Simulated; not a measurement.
# Se4Tl2F2, r2SCAN: a self-consistent calculation at fixed positions

Program: an electronic-structure code (development build), plane waves with its own PAW datasets. The cell is a known structure type with other elements put in, at an estimated volume. It was generated, and needn't be a real material.

## Input

Lengths are in Å, energies in eV and positions fractional. Keys for the starting density, mixing and convergence are left out.

```yaml
crystal:
  lattice:
    - [0.0, 5.419403, 0.0]
    - [5.909519, -2.709702, 0.0]
    - [3.313082, 0.0, -6.187952]
  atoms:
    - { symbol: Se, position: [0.5357, 0.0714, 0.7101] }
    - { symbol: Se, position: [0.4643, 0.9286, 0.2899] }
    - { symbol: Tl, position: [0.1752, 0.3504, 0.3686] }
    - { symbol: Tl, position: [0.8248, 0.6496, 0.6314] }
    - { symbol: F, position: [0.2493, 0.0, 0.0] }
    - { symbol: F, position: [0.7507, 0.0, 0.0] }
    - { symbol: Se, position: [0.1783, 0.3566, 0.9093] }
    - { symbol: Se, position: [0.8217, 0.6434, 0.0907] }
kpoints:
  mp_grid: { grid: [4, 4, 3], shift: [0.0, 0.5, 0.0] }
magnetization:
  spin_polarized: false
scf:
  occupations: { method: fermi_dirac }
  lower_state_search: "off"
hamiltonian:
  pseudopotentials: { kind: paw }
  xc: r2scan
basis:
  ecutwfc: 500
```

## Result

- Free energy: -46442.1976 eV per cell, -5805.2747 eV per atom (its zero depends on the PAW datasets)
- Energy extrapolated to zero smearing: -46442.0759 eV per cell
- Valence electrons: 104
- k-points at the start of the run: 16
- Spin: not polarised

Electrons near each atom are the smooth valence density's integral over a sphere (radii in Å: Se 1.40, Tl 1.40, F 0.96). The spheres may overlap, only waves up to 11 Å⁻¹ are summed, and the values aren't ionic charges.

| Atom | Electrons |
|---|---|
| Se 1 | 14.60 |
| Se 2 | 14.60 |
| Tl 3 | 11.12 |
| Tl 4 | 11.12 |
| F 5 | 6.61 |
| F 6 | 6.61 |
| Se 7 | 14.60 |
| Se 8 | 14.60 |

Long-wave Fourier components of the smooth valence density, as its integral over the cell times exp(-iG·r), in electrons:

| h k l | d, Å | Re | Im |
|---|---|---|---|
| 0 0 1 | 6.188 | 15.4 | 0.00 |
| 0 1 1 | 5.449 | 11.5 | 0.00 |
| 0 1 0 | 5.210 | 8.45 | 0.00 |
| 1 0 0 | 4.808 | -5.60 | 0.00 |
| 1 -1 0 | 4.808 | -5.60 | 0.00 |
| 1 0 1 | 4.274 | 5.09 | 0.00 |
| 1 -1 -1 | 4.274 | 5.09 | 0.00 |
| 0 1 2 | 3.477 | 11.9 | 0.00 |
| 1 0 -1 | 3.450 | 13.5 | 0.00 |
| 1 -1 1 | 3.450 | 13.5 | 0.00 |
| 0 1 -1 | 3.293 | -10.1 | 0.00 |
| 1 1 1 | 3.176 | -18.6 | 0.00 |
| 1 -2 -1 | 3.176 | -18.6 | 0.00 |
| 0 0 2 | 3.094 | -0.44 | 0.00 |

This state isn't known to be the ground state.
